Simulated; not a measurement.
# Y5Ag6Mg6, r2SCAN: a self-consistent calculation at fixed positions

Program: an electronic-structure code (development build), plane waves with its own PAW datasets. The cell is a crystal's, with a point defect. It was generated, and needn't be a real material.

## Input

Lengths are in Å, energies in eV and positions fractional. Keys for the starting density, mixing and convergence are left out.

```yaml
crystal:
  lattice:
    - [3.847143, 6.857575, -0.009606]
    - [-3.851648, 6.860176, 0.102827]
    - [-0.121458, 0.058142, 8.525234]
  atoms:
    - { symbol: "Y", position: [0.614777, 0.40129, 0.250274] }
    - { symbol: "Y", position: [0.585595, 0.400962, 0.777259] }
    - { symbol: "Y", position: [0.408074, 0.997893, 0.225911] }
    - { symbol: "Y", position: [0.399014, 0.006386, 0.753348] }
    - { symbol: "Y", position: [0.984155, 0.577394, 0.752974] }
    - { symbol: Ag, position: [0.333379, 0.391063, 0.981863] }
    - { symbol: Ag, position: [0.288088, 0.354806, 0.505677] }
    - { symbol: Ag, position: [0.644225, 0.636396, 0.990022] }
    - { symbol: Ag, position: [0.686038, 0.670149, 0.477913] }
    - { symbol: Ag, position: [0.028342, 0.006699, 0.267539] }
    - { symbol: Ag, position: [0.029824, 0.950266, 0.772027] }
    - { symbol: Mg, position: [0.280514, 0.741267, 0.014408] }
    - { symbol: Mg, position: [0.223677, 0.737746, 0.554917] }
    - { symbol: Mg, position: [0.753539, 0.978429, 0.99348] }
    - { symbol: Mg, position: [0.749281, 0.980172, 0.484518] }
    - { symbol: Mg, position: [0.028039, 0.212892, 0.994237] }
    - { symbol: Mg, position: [0.986366, 0.258408, 0.46258] }
kpoints:
  mp_grid: { grid: [3, 3, 2], shift: [0.5, 0.5, 0.5] }
magnetization:
  spin_polarized: false
scf:
  occupations: { method: fermi_dirac }
  lower_state_search: "off"
hamiltonian:
  pseudopotentials: { kind: paw }
  xc: r2scan
basis:
  ecutwfc: 500
```

## Result

- Free energy: -76480.9902 eV per cell, -4498.8818 eV per atom (its zero depends on the PAW datasets)
- Energy extrapolated to zero smearing: -76480.7632 eV per cell
- Valence electrons: 229
- k-points at the start of the run: 9
- Spin: not polarised

Electrons near each atom are the smooth valence density's integral over a sphere (radii in Å: Y 1.40, Ag 1.40, Mg 1.40). The spheres may overlap, only waves up to 11 Å⁻¹ are summed, and the values aren't ionic charges.

| Atom | Electrons |
|---|---|
| Y 1 | 8.72 |
| Y 2 | 8.78 |
| Y 3 | 8.71 |
| Y 4 | 8.68 |
| Y 5 | 8.74 |
| Ag 6 | 18.18 |
| Ag 7 | 18.05 |
| Ag 8 | 18.21 |
| Ag 9 | 18.07 |
| Ag 10 | 18.16 |
| Ag 11 | 18.19 |
| Mg 12 | 9.11 |
| Mg 13 | 8.97 |
| Mg 14 | 8.83 |
| Mg 15 | 8.84 |
| Mg 16 | 8.92 |
| Mg 17 | 8.96 |

Long-wave Fourier components of the smooth valence density, as the integral over the cell of the density times exp(-iG·r), in electrons:

| h k l | d, Å | Re | Im |
|---|---|---|---|
| 0 0 1 | 8.522 | 4.88 | 10.9 |
| 1 1 0 | 6.858 | 17.6 | -7.76 |
| 0 1 0 | 6.713 | 3.78 | 4.28 |
| 1 0 0 | 6.711 | 1.25 | -7.92 |
| 1 1 1 | 5.379 | 0.95 | -8.32 |
| 0 1 1 | 5.357 | -12.5 | -8.40 |
| 1 0 -1 | 5.320 | -20.0 | -8.67 |
| 1 1 -1 | 5.308 | 31.6 | 1.56 |
| 1 0 1 | 5.226 | -5.09 | 2.40 |
| 0 1 -1 | 5.194 | 7.59 | 11.1 |
| 0 0 2 | 4.261 | 41.2 | 16.9 |
| 1 2 0 | 3.932 | 42.0 | 5.97 |
| 2 1 0 | 3.930 | 55.9 | -12.8 |
| 1 -1 0 | 3.848 | 60.5 | 7.96 |

This state isn't known to be the ground state.
